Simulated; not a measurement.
# NaI, r2SCAN: a self-consistent calculation at fixed positions

Program: an electronic-structure code (development build), plane waves with its own PAW datasets. The cell matches entry 9008681 of the Crystallography Open Database, at 1.036 times its volume per atom.

## Input

Lengths are in Å, energies in eV and positions fractional. Keys for the starting density, mixing and convergence are left out.

```yaml
crystal:
  lattice:
    - [0.0, 3.274799, 3.274799]
    - [3.274799, 0.0, 3.274799]
    - [3.274799, 3.274799, 0.0]
  atoms:
    - { symbol: Na, position: [0.0, 0.0, 0.0] }
    - { symbol: I, position: [0.5, 0.5, 0.5] }
kpoints:
  mp_grid: { grid: [5, 5, 5], shift: [0.0, 0.0, 0.0] }
magnetization:
  spin_polarized: false
scf:
  occupations: { method: fermi_dirac, width: 0.014 }
  lower_state_search: "off"
hamiltonian:
  pseudopotentials: { kind: paw }
  xc: r2scan
basis:
  ecutwfc: 500
```

## Result

- Free energy: -9019.5987 eV per cell, -4509.7994 eV per atom (its zero depends on the PAW datasets)
- Energy extrapolated to zero smearing: -9019.5987 eV per cell
- Valence electrons: 26
- k-points at the start of the run: 10
- Spin: not polarised

Electrons near each atom are the smooth valence density's integral over a sphere (radii in Å: Na 1.40, I 1.40). The spheres may overlap, only waves up to 11 Å⁻¹ are summed, and the values aren't ionic charges.

| Atom | Electrons |
|---|---|
| Na 1 | 8.18 |
| I 2 | 15.15 |

Long-wave Fourier components of the smooth valence density, as its integral over the cell times exp(-iG·r), in electrons:

| h k l | d, Å | Re | Im |
|---|---|---|---|
| 0 0 1 | 3.781 | -4.90 | 0.00 |
| 0 1 0 | 3.781 | -4.90 | 0.00 |
| 1 0 0 | 3.781 | -4.90 | 0.00 |
| 1 1 1 | 3.781 | -4.90 | 0.00 |
| 0 1 1 | 3.275 | 17.7 | 0.00 |
| 1 0 1 | 3.275 | 17.7 | 0.00 |
| 1 1 0 | 3.275 | 17.7 | 0.00 |
| 0 1 -1 | 2.316 | 13.6 | 0.00 |
| 1 0 -1 | 2.316 | 13.6 | 0.00 |
| 1 1 2 | 2.316 | 13.6 | 0.00 |
| 1 2 1 | 2.316 | 13.6 | 0.00 |
| 1 -1 0 | 2.316 | 13.6 | 0.00 |
| 2 1 1 | 2.316 | 13.6 | 0.00 |
| 1 1 -1 | 1.975 | -1.01 | 0.00 |

This state isn't known to be the ground state.
